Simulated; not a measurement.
# Ga13N2, PBEsol: a self-consistent calculation at fixed positions

Program: an electronic-structure code (development build), plane waves with its own PAW datasets. The cell is a known structure type with other elements put in, at an estimated volume. It was generated, and needn't be a real material.

## Input

Lengths are in Å, energies in eV and positions fractional. Keys for the starting density, mixing and convergence are left out.

```yaml
crystal:
  lattice:
    - [3.73753, 2.157842, 5.612006]
    - [-3.737503, 2.157842, 5.612006]
    - [-1.4e-05, -4.315683, 5.612006]
  atoms:
    - { symbol: Ga, position: [0.2096, 0.6921, 0.2096] }
    - { symbol: Ga, position: [0.2096, 0.2096, 0.6921] }
    - { symbol: Ga, position: [0.6921, 0.2096, 0.2096] }
    - { symbol: Ga, position: [0.7904, 0.3079, 0.7904] }
    - { symbol: Ga, position: [0.3079, 0.7904, 0.7904] }
    - { symbol: Ga, position: [0.7904, 0.7904, 0.3079] }
    - { symbol: Ga, position: [0.0032, 0.6439, 0.0031] }
    - { symbol: Ga, position: [0.0031, 0.0032, 0.6439] }
    - { symbol: Ga, position: [0.6439, 0.0031, 0.0032] }
    - { symbol: Ga, position: [0.9969, 0.3561, 0.9968] }
    - { symbol: Ga, position: [0.3561, 0.9968, 0.9969] }
    - { symbol: Ga, position: [0.9968, 0.9969, 0.3561] }
    - { symbol: "N", position: [0.3744, 0.3744, 0.3744] }
    - { symbol: "N", position: [0.6256, 0.6256, 0.6256] }
    - { symbol: Ga, position: [0.5, 0.5, 0.5] }
kpoints:
  mp_grid: { grid: [3, 3, 3], shift: [0.0, 0.0, 0.0] }
magnetization:
  spin_polarized: false
scf:
  occupations: { method: methfessel_paxton, width: 0.1107 }
  lower_state_search: "off"
hamiltonian:
  pseudopotentials: { kind: paw }
  xc: pbesol
basis:
  ecutwfc: 420
```

## Result

- Free energy: -49413.6912 eV per cell, -3294.2461 eV per atom (its zero depends on the PAW datasets)
- Energy extrapolated to zero smearing: -49413.6926 eV per cell
- Valence electrons: 179
- k-points at the start of the run: 10
- Spin: not polarised

Electrons near each atom are the smooth valence density's integral over a sphere (radii in Å: Ga 1.40, N 1.02). The spheres may overlap, only waves up to 11 Å⁻¹ are summed, and the values aren't ionic charges.

| Atom | Electrons |
|---|---|
| Ga 1 | 12.36 |
| Ga 2 | 12.36 |
| Ga 3 | 12.36 |
| Ga 4 | 12.36 |
| Ga 5 | 12.36 |
| Ga 6 | 12.36 |
| Ga 7 | 12.56 |
| Ga 8 | 12.56 |
| Ga 9 | 12.57 |
| Ga 10 | 12.56 |
| Ga 11 | 12.57 |
| Ga 12 | 12.56 |
| N 13 | 4.69 |
| N 14 | 4.69 |
| Ga 15 | 11.89 |

Long-wave Fourier components of the smooth valence density, as its integral over the cell times exp(-iG·r), in electrons:

| h k l | d, Å | Re | Im |
|---|---|---|---|
| 1 0 0 | 6.042 | 17.8 | 0.00 |
| 0 0 1 | 6.042 | 17.8 | 0.00 |
| 0 1 0 | 6.042 | 17.8 | 0.00 |
| 1 1 1 | 5.612 | 7.25 | 0.00 |
| 0 1 1 | 5.132 | 23.3 | 0.00 |
| 1 1 0 | 5.132 | 23.3 | 0.00 |
| 1 0 1 | 5.132 | 23.3 | 0.00 |
| 1 0 -1 | 3.737 | -7.60 | -0.02 |
| 1 -1 0 | 3.737 | -7.60 | 0.02 |
| 0 1 -1 | 3.737 | -7.60 | 0.02 |
| 2 1 1 | 3.529 | -36.1 | 0.00 |
| 1 2 1 | 3.529 | -36.1 | 0.00 |
| 1 1 2 | 3.529 | -36.1 | 0.00 |
| 1 -1 -1 | 3.179 | -65.7 | 0.00 |

This state isn't known to be the ground state.
